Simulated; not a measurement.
# Cs2Hg2F6, r2SCAN: a self-consistent calculation at fixed positions

Program: an electronic-structure code (development build), plane waves with its own PAW datasets. The cell is a known structure type with other elements put in, then strained and with its atoms displaced. It was generated, and needn't be a real material.

## Input

Lengths are in Å, energies in eV and positions fractional. Keys for the starting density, mixing and convergence are left out.

```yaml
crystal:
  lattice:
    - [3.329766, 1.969739, 5.17643]
    - [-3.440592, 1.966158, 5.248386]
    - [-0.058514, -3.848395, 5.180204]
  atoms:
    - { symbol: Cs, position: [0.23531, 0.254617, 0.235854] }
    - { symbol: Cs, position: [0.744916, 0.767665, 0.74069] }
    - { symbol: Hg, position: [0.980868, 0.972079, 0.014076] }
    - { symbol: Hg, position: [0.492248, 0.485554, 0.487145] }
    - { symbol: F, position: [0.768687, 0.698712, 0.268238] }
    - { symbol: F, position: [0.284655, 0.790864, 0.682102] }
    - { symbol: F, position: [0.681662, 0.29713, 0.790315] }
    - { symbol: F, position: [0.805055, 0.198018, 0.248753] }
    - { symbol: F, position: [0.194258, 0.246766, 0.792729] }
    - { symbol: F, position: [0.271737, 0.784397, 0.197682] }
kpoints:
  mp_grid: { grid: [4, 3, 4], shift: [0.5, 0.5, 0.5] }
magnetization:
  spin_polarized: false
scf:
  occupations: { method: fermi_dirac, width: 0.0409 }
  lower_state_search: "off"
hamiltonian:
  pseudopotentials: { kind: paw }
  xc: r2scan
basis:
  ecutwfc: 500
```

## Result

- Free energy: -43889.7729 eV per cell, -4388.9773 eV per atom (its zero depends on the PAW datasets)
- Energy extrapolated to zero smearing: -43889.7729 eV per cell
- Valence electrons: 100
- k-points at the start of the run: 24
- Spin: not polarised

Electrons near each atom are the smooth valence density's integral over a sphere (radii in Å: Cs 1.40, Hg 1.40, F 0.96). The spheres may overlap, only waves up to 11 Å⁻¹ are summed, and the values aren't ionic charges.

| Atom | Electrons |
|---|---|
| Cs 1 | 6.68 |
| Cs 2 | 6.67 |
| Hg 3 | 18.34 |
| Hg 4 | 18.23 |
| F 5 | 6.68 |
| F 6 | 6.65 |
| F 7 | 6.66 |
| F 8 | 6.68 |
| F 9 | 6.66 |
| F 10 | 6.68 |

Long-wave Fourier components of the smooth valence density, as the integral over the cell of the density times exp(-iG·r), in electrons:

| h k l | d, Å | Re | Im |
|---|---|---|---|
| 0 1 0 | 5.519 | 1.67 | 1.27 |
| 1 0 0 | 5.457 | 0.48 | 0.75 |
| 0 0 1 | 5.430 | 2.30 | -3.41 |
| 1 1 1 | 5.200 | -0.01 | -0.29 |
| 0 1 1 | 4.712 | 32.8 | -2.05 |
| 1 1 0 | 4.688 | 32.6 | -1.15 |
| 1 0 1 | 4.625 | 33.4 | -3.01 |
| 1 -1 0 | 3.385 | 24.7 | -1.88 |
| 1 0 -1 | 3.366 | 23.1 | 5.54 |
| 0 1 -1 | 3.363 | 22.2 | -0.10 |
| 1 2 1 | 3.282 | 20.8 | 2.26 |
| 2 1 1 | 3.227 | 20.8 | 1.93 |
| 1 1 2 | 3.223 | 21.9 | 3.62 |
| 1 -1 -1 | 2.884 | -2.18 | 1.13 |

This state isn't known to be the ground state.
